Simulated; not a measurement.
# Si2Rh2La, PBE: a self-consistent calculation at fixed positions

Program: an electronic-structure code (development build), plane waves with its own PAW datasets. The cell is a known structure type with other elements put in, at an estimated volume. It was generated, and needn't be a real material.

## Input

Lengths are in Å, energies in eV and positions fractional. Keys for the starting density, mixing and convergence are left out.

```yaml
crystal:
  lattice:
    - [0.0, 4.196846, 0.0]
    - [4.196846, 0.0, 0.0]
    - [2.098423, 2.098423, -5.027271]
  atoms:
    - { symbol: Si, position: [0.75, 0.25, 0.5] }
    - { symbol: Si, position: [0.25, 0.75, 0.5] }
    - { symbol: Rh, position: [0.375, 0.375, 0.25] }
    - { symbol: Rh, position: [0.625, 0.625, 0.75] }
    - { symbol: La, position: [0.0, 0.0, 0.0] }
kpoints:
  mp_grid: { grid: [5, 5, 4], shift: [0.5, 0.5, 0.0] }
magnetization:
  spin_polarized: false
scf:
  occupations: { method: fermi_dirac, width: 0.131 }
  lower_state_search: "off"
hamiltonian:
  pseudopotentials: { kind: paw }
  xc: pbe
basis:
  ecutwfc: 420
```

## Result

- Free energy: -20331.7361 eV per cell, -4066.3472 eV per atom (its zero depends on the PAW datasets)
- Energy extrapolated to zero smearing: -20331.6285 eV per cell
- Valence electrons: 53
- k-points at the start of the run: 33
- Spin: not polarised

Electrons near each atom are the smooth valence density's integral over a sphere (radii in Å: Si 1.40, Rh 1.40, La 1.40). The spheres may overlap, only waves up to 11 Å⁻¹ are summed, and the values aren't ionic charges.

| Atom | Electrons |
|---|---|
| Si 1 | 3.61 |
| Si 2 | 3.61 |
| Rh 3 | 16.58 |
| Rh 4 | 16.58 |
| La 5 | 8.26 |

Long-wave Fourier components of the smooth valence density, as its integral over the cell times exp(-iG·r), in electrons:

| h k l | d, Å | Re | Im |
|---|---|---|---|
| 0 0 1 | 5.027 | 2.29 | 0.00 |
| 0 1 0 | 3.873 | -12.3 | 0.00 |
| 0 1 1 | 3.873 | -12.3 | 0.00 |
| 1 0 0 | 3.873 | -12.3 | 0.00 |
| 1 0 1 | 3.873 | -12.3 | 0.00 |
| 1 1 1 | 2.968 | 23.0 | 0.00 |
| 1 -1 0 | 2.968 | 23.0 | 0.00 |
| 0 1 2 | 2.619 | 16.5 | 0.00 |
| 0 1 -1 | 2.619 | 16.5 | 0.00 |
| 1 0 2 | 2.619 | 16.5 | 0.00 |
| 1 0 -1 | 2.619 | 16.5 | 0.00 |
| 1 1 0 | 2.556 | 3.97 | 0.00 |
| 1 1 2 | 2.556 | 3.97 | 0.00 |
| 1 -1 1 | 2.556 | 3.97 | 0.00 |

This state isn't known to be the ground state.
